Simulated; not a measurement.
# Sr2GaTaO6, r2SCAN: a self-consistent calculation at fixed positions

Program: an electronic-structure code (development build), plane waves with its own PAW datasets. The cell is strained, with displaced atoms. It was generated, and needn't be a real material.

## Input

Lengths are in Å, energies in eV and positions fractional. Keys for the starting density, mixing and convergence are left out.

```yaml
crystal:
  lattice:
    - [0.000531, 5.771469, -0.067138]
    - [5.270394, 0.000531, 0.083497]
    - [2.576346, 2.933534, -3.762906]
  atoms:
    - { symbol: Sr, position: [0.733247, 0.243777, 0.523609] }
    - { symbol: Sr, position: [0.21931, 0.725905, 0.555683] }
    - { symbol: Ga, position: [0.997464, 0.002546, 0.000632] }
    - { symbol: Ta, position: [0.498434, 0.492868, 0.997003] }
    - { symbol: O, position: [0.260975, 0.239698, 0.500196] }
    - { symbol: O, position: [0.764633, 0.75362, 0.505308] }
    - { symbol: O, position: [0.211635, 0.2655, 0.004456] }
    - { symbol: O, position: [0.26198, 0.759873, 0.024209] }
    - { symbol: O, position: [0.764257, 0.732812, 0.99369] }
    - { symbol: O, position: [0.726673, 0.236931, 0.01579] }
kpoints:
  mp_grid: { grid: [4, 4, 5], shift: [0.5, 0.5, 0.5] }
magnetization:
  spin_polarized: false
scf:
  occupations: { method: fermi_dirac }
  lower_state_search: "off"
hamiltonian:
  pseudopotentials: { kind: paw }
  xc: r2scan
basis:
  ecutwfc: 500
```

## Result

- Free energy: -24269.8012 eV per cell, -2426.9801 eV per atom (its zero depends on the PAW datasets)
- Energy extrapolated to zero smearing: -24269.8012 eV per cell
- Valence electrons: 82
- k-points at the start of the run: 40
- Spin: not polarised

Electrons near each atom are the smooth valence density's integral over a sphere (radii in Å: Sr 1.40, Ga 1.40, Ta 1.40, O 0.95). The spheres may overlap, only waves up to 11 Å⁻¹ are summed, and the values aren't ionic charges.

| Atom | Electrons |
|---|---|
| Sr 1 | 8.10 |
| Sr 2 | 8.15 |
| Ga 3 | 13.34 |
| Ta 4 | 12.48 |
| O 5 | 5.89 |
| O 6 | 5.90 |
| O 7 | 5.85 |
| O 8 | 5.83 |
| O 9 | 5.84 |
| O 10 | 5.87 |

Long-wave Fourier components of the smooth valence density, as its integral over the cell times exp(-iG·r), in electrons:

| h k l | d, Å | Re | Im |
|---|---|---|---|
| 1 0 1 | 4.636 | 1.90 | 0.10 |
| 1 0 0 | 4.529 | 2.83 | 0.21 |
| 0 1 0 | 4.384 | 1.01 | -0.59 |
| 0 1 1 | 4.256 | 0.07 | -0.78 |
| 1 1 1 | 3.892 | 16.2 | -1.89 |
| 1 -1 0 | 3.889 | 16.1 | -1.22 |
| 0 0 1 | 3.769 | 16.8 | 1.97 |
| 2 0 1 | 2.885 | 15.5 | -1.53 |
| 1 -1 1 | 2.762 | 13.8 | 1.08 |
| 1 1 0 | 2.717 | 13.5 | 2.47 |
| 1 1 2 | 2.698 | 13.1 | -3.24 |
| 1 -1 -1 | 2.655 | 12.8 | 2.32 |
| 0 2 1 | 2.634 | 13.7 | 0.79 |
| 2 -1 1 | 2.425 | 7.03 | 0.76 |

This state isn't known to be the ground state.
